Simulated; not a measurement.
# NpSn3, a composed functional: a self-consistent calculation at fixed positions

Program: an electronic-structure code (development build), plane waves with its own PAW datasets. The cell matches entry 1522518 of the Crystallography Open Database, at 1.041 times its volume per atom.

## Input

Lengths are in Å, energies in eV and positions fractional. Keys for the starting density, mixing and convergence are left out.

```yaml
crystal:
  lattice:
    - [4.689727, 0.0, 0.0]
    - [0.0, 4.689727, 0.0]
    - [0.0, 0.0, 4.689727]
  atoms:
    - { symbol: Np, position: [0.0, 0.0, 0.0] }
    - { symbol: Sn, position: [0.0, 0.5, 0.5] }
    - { symbol: Sn, position: [0.5, 0.0, 0.5] }
    - { symbol: Sn, position: [0.5, 0.5, 0.0] }
kpoints:
  mp_grid: { grid: [4, 4, 4], shift: [0.5, 0.5, 0.5] }
magnetization:
  spin_polarized: false
scf:
  occupations: { method: cold, width: 0.06 }
  lower_state_search: "off"
hamiltonian:
  pseudopotentials: { kind: paw }
  xc:
    exchange: { pbe: { weight: 1.0, kappa: 1.104, mu: 0.2303 } }
    correlation: { pbe: { weight: 1.0, beta: 0.0471 } }
basis:
  ecutwfc: 420
```

## Result

- Free energy: -32757.2741 eV per cell, -8189.3185 eV per atom (its zero depends on the PAW datasets)
- Energy extrapolated to zero smearing: -32757.2710 eV per cell
- Valence electrons: 57
- k-points at the start of the run: 4
- Spin: not polarised

Electrons near each atom are the smooth valence density's integral over a sphere (radii in Å: Np 1.40, Sn 1.40). The spheres may overlap, only waves up to 11 Å⁻¹ are summed, and the values aren't ionic charges.

| Atom | Electrons |
|---|---|
| Np 1 | 12.05 |
| Sn 2 | 12.26 |
| Sn 3 | 12.26 |
| Sn 4 | 12.26 |

Long-wave Fourier components of the smooth valence density, as the integral over the cell of the density times exp(-iG·r), in electrons:

| h k l | d, Å | Re | Im |
|---|---|---|---|
| 0 0 1 | 4.690 | -0.55 | 0.00 |
| 0 1 0 | 4.690 | -0.55 | 0.00 |
| 1 0 0 | 4.690 | -0.55 | 0.00 |
| 0 1 1 | 3.316 | -1.52 | 0.00 |
| 0 1 -1 | 3.316 | -1.52 | 0.00 |
| 1 0 1 | 3.316 | -1.52 | 0.00 |
| 1 0 -1 | 3.316 | -1.52 | 0.00 |
| 1 1 0 | 3.316 | -1.52 | 0.00 |
| 1 -1 0 | 3.316 | -1.52 | 0.00 |
| 1 1 1 | 2.708 | 27.7 | 0.00 |
| 1 1 -1 | 2.708 | 27.7 | 0.00 |
| 1 -1 1 | 2.708 | 27.7 | 0.00 |
| 1 -1 -1 | 2.708 | 27.7 | 0.00 |
| 0 0 2 | 2.345 | 23.3 | 0.00 |

This state isn't known to be the ground state.
